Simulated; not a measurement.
# YbMn2Sb2, PBE: a self-consistent calculation at fixed positions

Program: an electronic-structure code (development build), plane waves with its own PAW datasets. The cell matches entry 1525187 of the Crystallography Open Database, at 1.033 times its volume per atom.

## Input

Lengths are in Å, energies in eV and positions fractional. Keys for the starting density, mixing and convergence are left out.

```yaml
crystal:
  lattice:
    - [4.571591, 0.0, 0.0]
    - [-2.285796, 3.959117, 0.0]
    - [0.0, 0.0, 7.520581]
  atoms:
    - { symbol: Yb, position: [0.0, 0.0, 0.0] }
    - { symbol: Mn, position: [0.3333, 0.6667, 0.62] }
    - { symbol: Mn, position: [0.6667, 0.3333, 0.38] }
    - { symbol: Sb, position: [0.3333, 0.6667, 0.26] }
    - { symbol: Sb, position: [0.6667, 0.3333, 0.74] }
kpoints:
  mp_grid: { grid: [5, 5, 3], shift: [0.0, 0.0, 0.5] }
magnetization:
  spin_polarized: false
scf:
  occupations: { method: fermi_dirac }
  lower_state_search: "off"
hamiltonian:
  pseudopotentials: { kind: paw }
  xc: pbe
basis:
  ecutwfc: 420
```

## Result

- Free energy: -34559.8670 eV per cell, -6911.9734 eV per atom (its zero depends on the PAW datasets)
- Energy extrapolated to zero smearing: -34559.6363 eV per cell
- Valence electrons: 84
- k-points at the start of the run: 24
- Spin: not polarised

Electrons near each atom are the smooth valence density's integral over a sphere (radii in Å: Yb 1.40, Mn 1.40, Sb 1.40). The spheres may overlap, only waves up to 11 Å⁻¹ are summed, and the values aren't ionic charges.

| Atom | Electrons |
|---|---|
| Yb 1 | 21.92 |
| Mn 2 | 14.11 |
| Mn 3 | 14.11 |
| Sb 4 | 13.17 |
| Sb 5 | 13.17 |

Long-wave Fourier components of the smooth valence density, as its integral over the cell times exp(-iG·r), in electrons:

| h k l | d, Å | Re | Im |
|---|---|---|---|
| 0 1 0 | 3.959 | -3.96 | 0.00 |
| 1 0 0 | 3.959 | -3.96 | 0.00 |
| 1 -1 0 | 3.959 | -3.98 | 0.00 |
| 0 0 2 | 3.760 | -0.90 | 0.00 |
| 0 1 1 | 3.503 | 30.5 | 0.00 |
| 0 1 -1 | 3.503 | 22.8 | 0.00 |
| 1 0 1 | 3.503 | 22.8 | 0.00 |
| 1 0 -1 | 3.503 | 30.5 | 0.00 |
| 1 -1 1 | 3.503 | 30.5 | 0.00 |
| 1 -1 -1 | 3.503 | 22.8 | 0.00 |
| 0 1 2 | 2.727 | 38.0 | 0.00 |
| 0 1 -2 | 2.727 | 7.97 | 0.00 |
| 1 0 2 | 2.727 | 7.97 | 0.00 |
| 1 0 -2 | 2.727 | 38.0 | 0.00 |

This state isn't known to be the ground state.
